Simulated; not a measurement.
# Ba2Br6NaNi, a composed functional: a self-consistent calculation at fixed positions

Program: an electronic-structure code (development build), plane waves with its own PAW datasets. The cell is a known structure type with other elements put in, at an estimated volume. It was generated, and needn't be a real material.

## Input

Lengths are in Å, energies in eV and positions fractional. Keys for the starting density, mixing and convergence are left out.

```yaml
crystal:
  lattice:
    - [0.0, 5.216048, 5.216048]
    - [5.216048, 0.0, 5.216048]
    - [5.216048, 5.216048, 0.0]
  atoms:
    - { symbol: Ba, position: [0.25, 0.25, 0.25] }
    - { symbol: Ba, position: [0.75, 0.75, 0.75] }
    - { symbol: Br, position: [0.7744, 0.2256, 0.2256] }
    - { symbol: Br, position: [0.2256, 0.7744, 0.2256] }
    - { symbol: Br, position: [0.2256, 0.7744, 0.7744] }
    - { symbol: Br, position: [0.7744, 0.2256, 0.7744] }
    - { symbol: Br, position: [0.2256, 0.2256, 0.7744] }
    - { symbol: Br, position: [0.7744, 0.7744, 0.2256] }
    - { symbol: Na, position: [0.5, 0.5, 0.5] }
    - { symbol: Ni, position: [0.0, 0.0, 0.0] }
kpoints:
  mp_grid: { grid: [2, 2, 2], shift: [0, 0, 0] }
magnetization:
  spin_polarized: false
scf:
  occupations: { method: gaussian, width: 0.0117 }
hamiltonian:
  pseudopotentials: { kind: paw }
  xc:
    exchange: pbe
    correlation: pbe
    exx: { coeff: 0.17, omega: 0.178 }
basis:
  ecutwfc: 420
```

## Result

The hybrid ran on the mesh above. Its free energy and density were then corrected to a 3×3×3 mesh, by adding the change that a PBE run showed between the two meshes.

- Free energy: -35951.0137 eV per cell, -3595.1014 eV per atom (its zero depends on the PAW datasets)
- Valence electrons: 89
- k-points at the start of the run: 3
- Spin: not polarised

Electrons near each atom are the smooth valence density's integral over a sphere (radii in Å: Ba 1.40, Br 1.40, Na 1.40, Ni 1.38). The spheres may overlap, only waves up to 11 Å⁻¹ are summed, and the values aren't ionic charges.

| Atom | Electrons |
|---|---|
| Ba 1 | 7.22 |
| Ba 2 | 7.22 |
| Br 3 | 6.20 |
| Br 4 | 6.20 |
| Br 5 | 6.20 |
| Br 6 | 6.20 |
| Br 7 | 6.20 |
| Br 8 | 6.20 |
| Na 9 | 8.33 |
| Ni 10 | 18.13 |

Long-wave Fourier components of the smooth valence density, as its integral over the cell times exp(-iG·r), in electrons:

| h k l | d, Å | Re | Im |
|---|---|---|---|
| 0 0 1 | 6.023 | 13.7 | 0.00 |
| 0 1 0 | 6.023 | 13.7 | 0.00 |
| 1 0 0 | 6.023 | 13.7 | 0.00 |
| 1 1 1 | 6.023 | 13.7 | 0.00 |
| 0 1 1 | 5.216 | 22.4 | 0.00 |
| 1 0 1 | 5.216 | 22.4 | 0.00 |
| 1 1 0 | 5.216 | 22.4 | 0.00 |
| 1 2 1 | 3.688 | 24.0 | 0.00 |
| 2 1 1 | 3.688 | 24.0 | 0.00 |
| 0 1 -1 | 3.688 | 24.0 | 0.00 |
| 1 0 -1 | 3.688 | 24.0 | 0.00 |
| 1 1 2 | 3.688 | 24.0 | 0.00 |
| 1 -1 0 | 3.688 | 24.0 | 0.00 |
| 0 1 2 | 3.145 | 6.36 | 0.00 |

This state isn't known to be the ground state.
